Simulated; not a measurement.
# Pt4Dy2, PBE: a self-consistent calculation at fixed positions

Program: an electronic-structure code (development build), plane waves with its own PAW datasets. The cell matches entry 2310275 of the Crystallography Open Database, at 1.007 times its volume per atom.

## Input

Lengths are in Å, energies in eV and positions fractional. Keys for the starting density, mixing and convergence are left out.

```yaml
crystal:
  lattice:
    - [0.0, 3.80720181, 3.80720181]
    - [3.80720181, 0.0, 3.80720181]
    - [3.80720181, 3.80720181, 0.0]
  atoms:
    - { symbol: Pt, position: [0.625, 0.625, 0.625] }
    - { symbol: Pt, position: [0.125, 0.625, 0.625] }
    - { symbol: Pt, position: [0.625, 0.625, 0.125] }
    - { symbol: Pt, position: [0.625, 0.125, 0.625] }
    - { symbol: Dy, position: [0.0, 0.0, 0.0] }
    - { symbol: Dy, position: [0.25, 0.25, 0.25] }
kpoints:
  mp_grid: { grid: [4, 4, 4], shift: [0.0, 0.0, 0.0] }
magnetization:
  spin_polarized: true
scf:
  occupations: { method: fermi_dirac }
hamiltonian:
  pseudopotentials: { kind: paw }
  xc: pbe
basis:
  ecutwfc: 420
```

## Result

- Free energy: -71309.4096 eV per cell, -11884.9016 eV per atom (its zero depends on the PAW datasets)
- Energy extrapolated to zero smearing: -71309.2338 eV per cell
- Valence electrons: 112
- k-points at the start of the run: 36 (the crystal's symmetry wasn't imposed)
- Spin: collinear
- Total spin moment of the cell: about 9.3 μB

Electrons near each atom are the smooth valence density's integral over a sphere (radii in Å: Pt 1.40, Dy 1.40). The spheres may overlap, only waves up to 11 Å⁻¹ are summed, and the values aren't ionic charges. The spin moments are the program's own, from other spheres that don't overlap.

| Atom | Electrons | Spin moment, μB |
|---|---|---|
| Pt 1 | 17.17 | 0.01 |
| Pt 2 | 17.17 | 0.01 |
| Pt 3 | 17.17 | 0.01 |
| Pt 4 | 17.17 | 0.01 |
| Dy 5 | 17.86 | 4.64 |
| Dy 6 | 17.86 | 4.64 |

Long-wave Fourier components of the smooth valence density, as its integral over the cell times exp(-iG·r), in electrons:

| h k l | d, Å | Re | Im |
|---|---|---|---|
| 0 0 1 | 4.396 | -4.32 | 4.32 |
| 0 1 0 | 4.396 | -4.32 | 4.32 |
| 1 0 0 | 4.396 | -4.32 | 4.32 |
| 1 1 1 | 4.396 | -4.32 | -4.32 |
| 0 1 -1 | 2.692 | 23.1 | 0.00 |
| 1 0 -1 | 2.692 | 23.1 | 0.00 |
| 1 1 2 | 2.692 | 23.1 | 0.00 |
| 1 2 1 | 2.692 | 23.1 | 0.00 |
| 1 -1 0 | 2.692 | 23.1 | 0.00 |
| 2 1 1 | 2.692 | 23.1 | 0.00 |
| 0 1 2 | 2.296 | 21.3 | 21.3 |
| 0 2 1 | 2.296 | 21.3 | 21.3 |
| 1 0 2 | 2.296 | 21.3 | 21.3 |
| 1 1 -1 | 2.296 | 21.3 | -21.3 |

This state isn't known to be the ground state. An open f shell has many self-consistent states, and a run often ends in a higher one.
